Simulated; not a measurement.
# Yb2Ce2S6, r2SCAN +U: a self-consistent calculation at fixed positions

Program: an electronic-structure code (development build), plane waves with its own PAW datasets. The cell is a known structure type with other elements put in, at an estimated volume. It was generated, and needn't be a real material.

## Input

Lengths are in Å, energies in eV and positions fractional. Keys for the starting density, mixing and convergence are left out.

```yaml
crystal:
  lattice:
    - [3.826849, 0.0, 0.0]
    - [1.913424, -6.213374, 0.0]
    - [0.0, 0.0, -9.402098]
  atoms:
    - { symbol: Yb, position: [0.0, 0.0, 0.0] }
    - { symbol: Yb, position: [0.0, 0.0, 0.5] }
    - { symbol: Ce, position: [0.74821, 0.50358, 0.75] }
    - { symbol: Ce, position: [0.25179, 0.49642, 0.25] }
    - { symbol: S, position: [0.08601, 0.82798, 0.75] }
    - { symbol: S, position: [0.91399, 0.17202, 0.25] }
    - { symbol: S, position: [0.35619, 0.28762, 0.93755] }
    - { symbol: S, position: [0.64381, 0.71238, 0.43755] }
    - { symbol: S, position: [0.64381, 0.71238, 0.06245] }
    - { symbol: S, position: [0.35619, 0.28762, 0.56245] }
kpoints:
  mp_grid: { grid: [5, 3, 2], shift: [0.0, 0.5, 0.5] }
magnetization:
  spin_polarized: false
scf:
  occupations: { method: gaussian, width: 0.1561 }
hamiltonian:
  pseudopotentials: { kind: paw }
  xc: r2scan
  hubbard:
    projectors: all-electron-ortho-atomic
    sites:
      - { species: Ce, l: f, u_eff: 4.38 }
      - { species: Yb, l: f, u_eff: 3.4 }
basis:
  ecutwfc: 500
```

## Result

- Free energy: -46243.3745 eV per cell, -4624.3374 eV per atom (its zero depends on the PAW datasets)
- Energy extrapolated to zero smearing: -46243.3208 eV per cell
- Valence electrons: 108
- k-points at the start of the run: 8
- Spin: not polarised

Electrons near each atom are the smooth valence density's integral over a sphere (radii in Å: Yb 1.40, Ce 1.40, S 1.32). The spheres may overlap, only waves up to 11 Å⁻¹ are summed, and the values aren't ionic charges.

| Atom | Electrons |
|---|---|
| Yb 1 | 22.22 |
| Yb 2 | 22.22 |
| Ce 3 | 9.12 |
| Ce 4 | 9.12 |
| S 5 | 5.51 |
| S 6 | 5.51 |
| S 7 | 5.42 |
| S 8 | 5.42 |
| S 9 | 5.42 |
| S 10 | 5.42 |

Eigenvalues of the Hubbard occupation matrices (for one spin):

- Yb 1 4f: 0.89 0.97 0.99 1.00 1.00 1.00 1.00
- Yb 2 4f: 0.89 0.97 0.99 1.00 1.00 1.00 1.00
- Ce 3 4f: 0.01 0.01 0.02 0.03 0.03 0.03 0.28
- Ce 4 4f: 0.01 0.01 0.02 0.03 0.03 0.03 0.28

Long-wave Fourier components of the smooth valence density, as its integral over the cell times exp(-iG·r), in electrons:

| h k l | d, Å | Re | Im |
|---|---|---|---|
| 0 1 0 | 6.213 | 24.8 | 0.00 |
| 0 1 1 | 5.184 | -1.70 | 0.00 |
| 0 1 -1 | 5.184 | 1.70 | 0.00 |
| 0 0 2 | 4.701 | 28.5 | 0.00 |
| 0 1 2 | 3.749 | 43.1 | 0.00 |
| 0 1 -2 | 3.749 | 43.1 | 0.00 |
| 1 0 0 | 3.657 | 33.5 | 0.00 |
| 1 1 0 | 3.657 | 33.5 | 0.00 |
| 1 0 1 | 3.409 | -3.39 | 0.00 |
| 1 0 -1 | 3.409 | 3.39 | 0.00 |
| 1 1 1 | 3.409 | 3.39 | 0.00 |
| 1 1 -1 | 3.409 | -3.39 | 0.00 |
| 0 2 0 | 3.107 | 29.7 | 0.00 |
| 0 2 1 | 2.950 | -5.72 | 0.00 |

This state isn't known to be the ground state.
